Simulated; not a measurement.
# In6Ru4Ti2, PBE: a self-consistent calculation at fixed positions

Program: an electronic-structure code (development build), plane waves with its own PAW datasets. The cell is a known structure type with other elements put in, at an estimated volume. It was generated, and needn't be a real material.

## Input

Lengths are in Å, energies in eV and positions fractional. Keys for the starting density, mixing and convergence are left out.

```yaml
crystal:
  lattice:
    - [0.0, 3.698103, 0.0]
    - [9.189832, -1.849051, 0.0]
    - [0.677638, 0.0, -6.557389]
  atoms:
    - { symbol: In, position: [0.418, 0.836, 0.86962] }
    - { symbol: In, position: [0.582, 0.164, 0.13038] }
    - { symbol: In, position: [0.08798, 0.17596, 0.67275] }
    - { symbol: In, position: [0.91202, 0.82404, 0.32725] }
    - { symbol: Ru, position: [0.95531, 0.91062, 0.6541] }
    - { symbol: Ru, position: [0.04469, 0.08938, 0.3459] }
    - { symbol: Ru, position: [0.28681, 0.57362, 0.92889] }
    - { symbol: Ru, position: [0.71319, 0.42638, 0.07111] }
    - { symbol: Ti, position: [0.35326, 0.70652, 0.5601] }
    - { symbol: Ti, position: [0.64674, 0.29348, 0.4399] }
    - { symbol: In, position: [0.24751, 0.49502, 0.2908] }
    - { symbol: In, position: [0.75249, 0.50498, 0.7092] }
kpoints:
  mp_grid: { grid: [5, 2, 3], shift: [0.5, 0.5, 0.0] }
magnetization:
  spin_polarized: false
scf:
  occupations: { method: fermi_dirac }
  lower_state_search: "off"
hamiltonian:
  pseudopotentials: { kind: paw }
  xc: pbe
basis:
  ecutwfc: 420
```

## Result

- Free energy: -62087.0502 eV per cell, -5173.9209 eV per atom (its zero depends on the PAW datasets)
- Energy extrapolated to zero smearing: -62086.8818 eV per cell
- Valence electrons: 166
- k-points at the start of the run: 15
- Spin: not polarised

Electrons near each atom are the smooth valence density's integral over a sphere (radii in Å: In 1.40, Ru 1.40, Ti 1.40). The spheres may overlap, only waves up to 11 Å⁻¹ are summed, and the values aren't ionic charges.

| Atom | Electrons |
|---|---|
| In 1 | 12.06 |
| In 2 | 12.06 |
| In 3 | 11.90 |
| In 4 | 11.90 |
| Ru 5 | 15.76 |
| Ru 6 | 15.76 |
| Ru 7 | 15.83 |
| Ru 8 | 15.83 |
| Ti 9 | 11.33 |
| Ti 10 | 11.33 |
| In 11 | 12.05 |
| In 12 | 12.05 |

Long-wave Fourier components of the smooth valence density, as its integral over the cell times exp(-iG·r), in electrons:

| h k l | d, Å | Re | Im |
|---|---|---|---|
| 0 1 0 | 9.141 | -8.43 | 0.00 |
| 0 0 1 | 6.557 | -11.0 | 0.00 |
| 0 1 1 | 5.608 | -43.4 | 0.00 |
| 0 1 -1 | 5.086 | 0.06 | 0.00 |
| 0 2 0 | 4.571 | 8.88 | 0.00 |
| 0 2 1 | 3.945 | 11.7 | 0.00 |
| 1 -1 0 | 3.625 | 6.37 | 0.00 |
| 1 0 0 | 3.625 | 6.37 | 0.00 |
| 0 2 -1 | 3.581 | 18.4 | 0.00 |
| 0 0 2 | 3.279 | -7.60 | 0.00 |
| 1 0 1 | 3.200 | -16.3 | 0.00 |
| 1 -1 -1 | 3.200 | -16.3 | 0.00 |
| 0 1 2 | 3.192 | -23.1 | 0.00 |
| 1 1 0 | 3.162 | 38.2 | 0.00 |

This state isn't known to be the ground state.
